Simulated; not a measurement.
# Pt2In2As2S4, a composed functional: a self-consistent calculation at fixed positions

Program: an electronic-structure code (development build), plane waves with its own PAW datasets. The cell is a known structure type with other elements put in, then strained and with its atoms displaced. It was generated, and needn't be a real material.

## Input

Lengths are in Å, energies in eV and positions fractional. Keys for the starting density, mixing and convergence are left out.

```yaml
crystal:
  lattice:
    - [3.882315, 0.019088, 0.002866]
    - [1.900818, -8.126395, -0.033128]
    - [-0.004466, -0.025479, -6.070848]
  atoms:
    - { symbol: Pt, position: [0.244379, 0.630876, 0.699815] }
    - { symbol: Pt, position: [0.938835, 0.369586, 0.235888] }
    - { symbol: In, position: [0.524863, 0.076609, 0.748485] }
    - { symbol: In, position: [0.601482, 0.926165, 0.2413] }
    - { symbol: As, position: [0.352255, 0.515605, 0.173743] }
    - { symbol: As, position: [0.757993, 0.454638, 0.644267] }
    - { symbol: S, position: [0.436767, 0.147553, 0.345346] }
    - { symbol: S, position: [0.592168, 0.824345, 0.802284] }
    - { symbol: S, position: [0.187462, 0.764539, 0.354866] }
    - { symbol: S, position: [0.910906, 0.217166, 0.860192] }
kpoints:
  mp_grid: { grid: [3, 2, 2], shift: [0, 0, 0] }
magnetization:
  spin_polarized: false
scf:
  occupations: { method: gaussian, width: 0.0402 }
hamiltonian:
  pseudopotentials: { kind: paw }
  xc:
    exchange: pbe
    correlation: pbe
    exx: { coeff: 0.145, omega: 0.176 }
basis:
  ecutwfc: 420
```

## Result

The hybrid ran on the mesh above. Its free energy and density were then corrected to a 5×3×3 mesh, by adding the change that a PBE run showed between the two meshes.

- Free energy: -49567.9738 eV per cell, -4956.7974 eV per atom (its zero depends on the PAW datasets)
- Valence electrons: 116
- k-points at the start of the run: 8
- Spin: not polarised

Electrons near each atom are the smooth valence density's integral over a sphere (radii in Å: Pt 1.40, In 1.40, As 1.40, S 1.32). The spheres may overlap, only waves up to 11 Å⁻¹ are summed, and the values aren't ionic charges.

| Atom | Electrons |
|---|---|
| Pt 1 | 17.25 |
| Pt 2 | 17.28 |
| In 3 | 12.07 |
| In 4 | 12.13 |
| As 5 | 14.38 |
| As 6 | 14.34 |
| S 7 | 5.99 |
| S 8 | 5.67 |
| S 9 | 5.61 |
| S 10 | 5.62 |

Long-wave Fourier components of the smooth valence density, as its integral over the cell times exp(-iG·r), in electrons:

| h k l | d, Å | Re | Im |
|---|---|---|---|
| 0 1 0 | 8.135 | -22.0 | -2.13 |
| 0 0 1 | 6.071 | -6.11 | -1.53 |
| 0 1 1 | 4.885 | -4.01 | -1.20 |
| 0 1 -1 | 4.846 | 11.5 | -5.33 |
| 0 2 0 | 4.068 | 20.0 | 2.43 |
| 1 0 0 | 3.785 | -11.6 | 0.05 |
| 1 1 0 | 3.768 | -1.48 | -0.27 |
| 0 2 1 | 3.393 | 26.5 | -1.24 |
| 0 2 -1 | 3.366 | -27.1 | 5.29 |
| 1 0 -1 | 3.216 | 1.57 | 2.62 |
| 1 0 1 | 3.207 | -3.53 | -7.15 |
| 1 1 1 | 3.202 | -3.46 | 11.3 |
| 1 1 -1 | 3.200 | 0.84 | -4.87 |
| 1 -1 0 | 3.172 | -32.1 | 17.3 |

This state isn't known to be the ground state.
